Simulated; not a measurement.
# Ta3B4, r2SCAN: a self-consistent calculation at fixed positions

Program: an electronic-structure code (development build), plane waves with its own PAW datasets. The cell matches entry 1511517 of the Crystallography Open Database, at 0.963 times its volume per atom.

## Input

Lengths are in Å, energies in eV and positions fractional. Keys for the starting density, mixing and convergence are left out.

```yaml
crystal:
  lattice:
    - [-1.62465938, 6.91344415, 1.54564859]
    - [1.62465938, -6.91344415, 1.54564859]
    - [1.62465938, 6.91344415, -1.54564859]
  atoms:
    - { symbol: Ta, position: [0.5, 0.5, 0.0] }
    - { symbol: B, position: [0.375, 0.0, 0.375] }
    - { symbol: B, position: [0.625, 0.0, 0.625] }
    - { symbol: Ta, position: [0.18, 0.0, 0.18] }
    - { symbol: Ta, position: [0.82, 0.0, 0.82] }
    - { symbol: B, position: [0.944, 0.5, 0.444] }
    - { symbol: B, position: [0.056, 0.5, 0.556] }
kpoints:
  mp_grid: { grid: [6, 8, 6], shift: [0.0, 0.5, 0.0] }
magnetization:
  spin_polarized: false
scf:
  occupations: { method: gaussian, width: 0.0543 }
  lower_state_search: "off"
hamiltonian:
  pseudopotentials: { kind: paw }
  xc: r2scan
basis:
  ecutwfc: 500
```

## Result

- Free energy: -30464.1669 eV per cell, -4352.0238 eV per atom (its zero depends on the PAW datasets)
- Energy extrapolated to zero smearing: -30464.1655 eV per cell
- Valence electrons: 51
- k-points at the start of the run: 144
- Spin: not polarised

Electrons near each atom are the smooth valence density's integral over a sphere (radii in Å: Ta 1.40, B 1.15). The spheres may overlap, only waves up to 11 Å⁻¹ are summed, and the values aren't ionic charges.

| Atom | Electrons |
|---|---|
| Ta 1 | 11.88 |
| B 2 | 3.37 |
| B 3 | 3.37 |
| Ta 4 | 11.59 |
| Ta 5 | 11.59 |
| B 6 | 3.78 |
| B 7 | 3.78 |

Long-wave Fourier components of the smooth valence density, as its integral over the cell times exp(-iG·r), in electrons:

| h k l | d, Å | Re | Im |
|---|---|---|---|
| 1 -1 1 | 6.913 | 0.81 | 0.00 |
| 2 -2 2 | 3.457 | 1.93 | 0.00 |
| 0 0 1 | 3.163 | 8.00 | 0.00 |
| 1 -1 0 | 3.163 | 8.00 | 0.00 |
| 1 0 0 | 3.017 | -0.29 | 0.00 |
| 0 1 -1 | 3.017 | -0.29 | 0.00 |
| 1 -1 2 | 2.656 | -4.81 | 0.00 |
| 2 -2 1 | 2.656 | -4.81 | 0.00 |
| 2 -1 1 | 2.567 | -13.1 | 0.00 |
| 1 -2 2 | 2.567 | -13.1 | 0.00 |
| 3 -3 3 | 2.304 | 11.5 | 0.00 |
| 0 1 0 | 2.240 | 4.09 | 0.00 |
| 1 0 -1 | 2.240 | 4.08 | 0.00 |
| 0 1 -2 | 2.131 | -9.92 | 0.00 |

This state isn't known to be the ground state.
